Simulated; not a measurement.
# Sr2MoCrO6, a composed functional +U: a self-consistent calculation at fixed positions

Program: an electronic-structure code (development build), plane waves with its own PAW datasets. The cell is a known structure type with other elements put in, at an estimated volume. It was generated, and needn't be a real material.

## Input

Lengths are in Å, energies in eV and positions fractional. Keys for the starting density, mixing and convergence are left out.

```yaml
crystal:
  lattice:
    - [0.00036301, 5.45838328, 0.0]
    - [5.45891246, 0.0, 0.0]
    - [2.72775938, 2.72856354, -3.88293884]
  atoms:
    - { symbol: Sr, position: [0.2477, 0.7505, 0.5028] }
    - { symbol: Sr, position: [0.7523, 0.2495, 0.4972] }
    - { symbol: Mo, position: [0.0, 0.0, 0.0] }
    - { symbol: Cr, position: [0.5, 0.5, 0.0] }
    - { symbol: O, position: [0.25133, 0.23293, 0.51034] }
    - { symbol: O, position: [0.74867, 0.76707, 0.48966] }
    - { symbol: O, position: [0.20984, 0.26875, 0.009] }
    - { symbol: O, position: [0.79016, 0.73125, 0.991] }
    - { symbol: O, position: [0.27428, 0.78411, 0.98446] }
    - { symbol: O, position: [0.72572, 0.21589, 0.01554] }
kpoints:
  mp_grid: { grid: [4, 4, 5], shift: [0.5, 0.5, 0.5] }
magnetization:
  spin_polarized: false
scf:
  occupations: { method: fermi_dirac }
  lower_state_search: "off"
hamiltonian:
  pseudopotentials: { kind: paw }
  xc: { exchange: rpbe, correlation: lda }
  hubbard:
    projectors: all-electron-ortho-atomic
    sites:
      - { species: Cr, l: d, u_eff: 5.98 }
      - { species: Mo, l: d, u_eff: 2.04 }
basis:
  ecutwfc: 420
```

## Result

- Free energy: -19068.1005 eV per cell, -1906.8101 eV per atom (its zero depends on the PAW datasets)
- Energy extrapolated to zero smearing: -19068.0967 eV per cell
- Valence electrons: 84
- k-points at the start of the run: 40
- Spin: not polarised

Electrons near each atom are the smooth valence density's integral over a sphere (radii in Å: Sr 1.40, Mo 1.40, Cr 1.40, O 0.95). The spheres may overlap, only waves up to 11 Å⁻¹ are summed, and the values aren't ionic charges.

| Atom | Electrons |
|---|---|
| Sr 1 | 8.10 |
| Sr 2 | 8.10 |
| Mo 3 | 14.02 |
| Cr 4 | 14.17 |
| O 5 | 5.85 |
| O 6 | 5.85 |
| O 7 | 5.86 |
| O 8 | 5.86 |
| O 9 | 5.85 |
| O 10 | 5.85 |

Eigenvalues of the Hubbard occupation matrices (for one spin):

- Mo 3 4d: 0.39 0.41 0.41 0.42 0.44
- Cr 4 3d: 0.08 0.18 0.18 0.93 0.94

Long-wave Fourier components of the smooth valence density, as its integral over the cell times exp(-iG·r), in electrons:

| h k l | d, Å | Re | Im |
|---|---|---|---|
| 0 1 0 | 4.467 | 1.00 | 0.00 |
| 1 0 0 | 4.466 | -0.03 | 0.00 |
| 1 0 1 | 4.465 | 1.12 | 0.00 |
| 0 1 1 | 4.465 | -2.53 | 0.00 |
| 0 0 1 | 3.883 | 18.2 | 0.00 |
| 1 1 1 | 3.860 | 18.0 | 0.00 |
| 1 -1 0 | 3.860 | 17.5 | 0.00 |
| 1 1 0 | 2.738 | 14.9 | 0.00 |
| 1 -1 1 | 2.738 | 15.3 | 0.00 |
| 1 -1 -1 | 2.737 | 14.4 | 0.00 |
| 1 1 2 | 2.737 | 15.2 | 0.00 |
| 0 2 1 | 2.729 | 16.1 | 0.00 |
| 2 0 1 | 2.729 | 16.3 | 0.00 |
| 0 1 -1 | 2.339 | -1.64 | 0.00 |

A later search on this cell and these settings reached a lower state, so the state above isn't the ground state.
